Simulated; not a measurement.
# SnCl2N2H4, PBE: a self-consistent calculation at fixed positions

Program: an electronic-structure code (development build), plane waves with its own PAW datasets. The cell is a known structure type with other elements put in, at an estimated volume. It was generated, and needn't be a real material.

## Input

Lengths are in Å, energies in eV and positions fractional. Keys for the starting density, mixing and convergence are left out.

```yaml
crystal:
  lattice:
    - [0.0, 3.630313, 0.0]
    - [5.974531, -1.815157, 0.0]
    - [1.525507, 0.0, -5.422461]
  atoms:
    - { symbol: Sn, position: [0.0, 0.0, 0.0] }
    - { symbol: Cl, position: [0.8812, 0.7624, 0.7537] }
    - { symbol: Cl, position: [0.1188, 0.2376, 0.2463] }
    - { symbol: "N", position: [0.6067, 0.2134, 0.7706] }
    - { symbol: "N", position: [0.3933, 0.7866, 0.2294] }
    - { symbol: H, position: [0.61, 0.22, 0.566] }
    - { symbol: H, position: [0.39, 0.78, 0.434] }
    - { symbol: H, position: [0.701, 0.402, 0.7762] }
    - { symbol: H, position: [0.299, 0.598, 0.2238] }
kpoints:
  mp_grid: { grid: [5, 3, 4], shift: [0.0, 0.0, 0.0] }
magnetization:
  spin_polarized: false
scf:
  occupations: { method: fermi_dirac }
  lower_state_search: "off"
hamiltonian:
  pseudopotentials: { kind: paw }
  xc: pbe
basis:
  ecutwfc: 420
```

## Result

- Free energy: -9017.4552 eV per cell, -1001.9395 eV per atom (its zero depends on the PAW datasets)
- Energy extrapolated to zero smearing: -9017.4552 eV per cell
- Valence electrons: 42
- k-points at the start of the run: 31
- Spin: not polarised

Electrons near each atom are the smooth valence density's integral over a sphere (radii in Å: Sn 1.40, Cl 1.28, N 1.02, H 0.66). The spheres may overlap, only waves up to 11 Å⁻¹ are summed, and the values aren't ionic charges.

| Atom | Electrons |
|---|---|
| Sn 1 | 12.36 |
| Cl 2 | 6.34 |
| Cl 3 | 6.34 |
| N 4 | 4.99 |
| N 5 | 4.99 |
| H 6 | 0.76 |
| H 7 | 0.76 |
| H 8 | 0.77 |
| H 9 | 0.77 |

Long-wave Fourier components of the smooth valence density, as its integral over the cell times exp(-iG·r), in electrons:

| h k l | d, Å | Re | Im |
|---|---|---|---|
| 0 1 0 | 5.751 | 13.6 | 0.00 |
| 0 0 1 | 5.423 | 11.6 | 0.00 |
| 0 1 1 | 4.619 | 9.70 | 0.00 |
| 0 1 -1 | 3.501 | 8.63 | 0.00 |
| 1 0 0 | 3.462 | 7.84 | 0.00 |
| 1 -1 0 | 3.462 | 7.84 | 0.00 |
| 1 0 1 | 3.032 | -2.14 | 0.00 |
| 1 -1 -1 | 3.032 | -2.14 | 0.00 |
| 0 2 1 | 2.884 | 8.83 | 0.00 |
| 0 2 0 | 2.876 | -5.38 | 0.00 |
| 1 0 -1 | 2.816 | 17.3 | 0.00 |
| 1 -1 1 | 2.816 | 17.3 | 0.00 |
| 0 1 2 | 2.757 | 7.14 | 0.00 |
| 0 0 2 | 2.711 | -5.02 | 0.00 |

This state isn't known to be the ground state.
